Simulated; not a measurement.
# Cu2O2Cl2, HSE06: a self-consistent calculation at fixed positions

Program: an electronic-structure code (development build), plane waves with its own PAW datasets. The cell is a known structure type with other elements put in, at an estimated volume. It was generated, and needn't be a real material.

## Input

Lengths are in Å, energies in eV and positions fractional. Keys for the starting density, mixing and convergence are left out.

```yaml
crystal:
  lattice:
    - [3.60724, 0.0, 0.0]
    - [0.0, 3.597275, 0.0]
    - [0.0, 0.0, 7.642963]
  atoms:
    - { symbol: Cu, position: [0.0, 0.5, 0.07], spin: 1.0 }
    - { symbol: Cu, position: [0.5, 0.0, 0.93], spin: 1.0 }
    - { symbol: O, position: [0.0, 0.0, 0.94] }
    - { symbol: O, position: [0.5, 0.5, 0.06] }
    - { symbol: Cl, position: [0.0, 0.0, 0.3] }
    - { symbol: Cl, position: [0.5, 0.5, 0.7] }
kpoints:
  mp_grid: { grid: [5, 5, 3], shift: [0, 0, 0] }
magnetization:
  spin_polarized: true
scf:
  occupations: { method: fermi_dirac, width: 0.0606 }
hamiltonian:
  pseudopotentials: { kind: paw }
  xc: hse06
basis:
  ecutwfc: 420
```

## Result

- Free energy: -16538.0902 eV per cell, -2756.3484 eV per atom (its zero depends on the PAW datasets)
- Energy extrapolated to zero smearing: -16538.0820 eV per cell
- Valence electrons: 64
- k-points at the start of the run: 18
- Spin: collinear
- Total spin moment of the cell: about 4.0 μB

Electrons near each atom are the smooth valence density's integral over a sphere (radii in Å: Cu 1.40, O 0.95, Cl 1.28). The spheres may overlap, only waves up to 11 Å⁻¹ are summed, and the values aren't ionic charges. The spin moments are the program's own, from other spheres that don't overlap.

| Atom | Electrons | Spin moment, μB |
|---|---|---|
| Cu 1 | 19.39 | 0.85 |
| Cu 2 | 19.39 | 0.85 |
| O 3 | 5.72 | 0.60 |
| O 4 | 5.72 | 0.60 |
| Cl 5 | 6.08 | 0.43 |
| Cl 6 | 6.08 | 0.43 |

Long-wave Fourier components of the smooth valence density, as its integral over the cell times exp(-iG·r), in electrons:

| h k l | d, Å | Re | Im |
|---|---|---|---|
| 0 0 1 | 7.643 | 39.3 | 0.00 |
| 0 0 2 | 3.821 | 19.8 | 0.00 |
| 1 0 1 | 3.262 | 0.00 | -16.5 |
| 1 0 -1 | 3.262 | 0.00 | 16.5 |
| 0 1 1 | 3.255 | 0.00 | 8.71 |
| 0 1 -1 | 3.255 | 0.00 | -8.71 |
| 1 0 2 | 2.623 | 0.00 | -12.1 |
| 1 0 -2 | 2.623 | 0.00 | 12.1 |
| 0 1 2 | 2.619 | 0.00 | 29.5 |
| 0 1 -2 | 2.619 | 0.00 | -29.5 |
| 0 0 3 | 2.548 | 14.3 | 0.00 |
| 1 1 0 | 2.547 | -13.6 | 0.00 |
| 1 -1 0 | 2.547 | -13.6 | 0.00 |
| 1 1 1 | 2.417 | -17.8 | 0.00 |

This state isn't known to be the ground state.
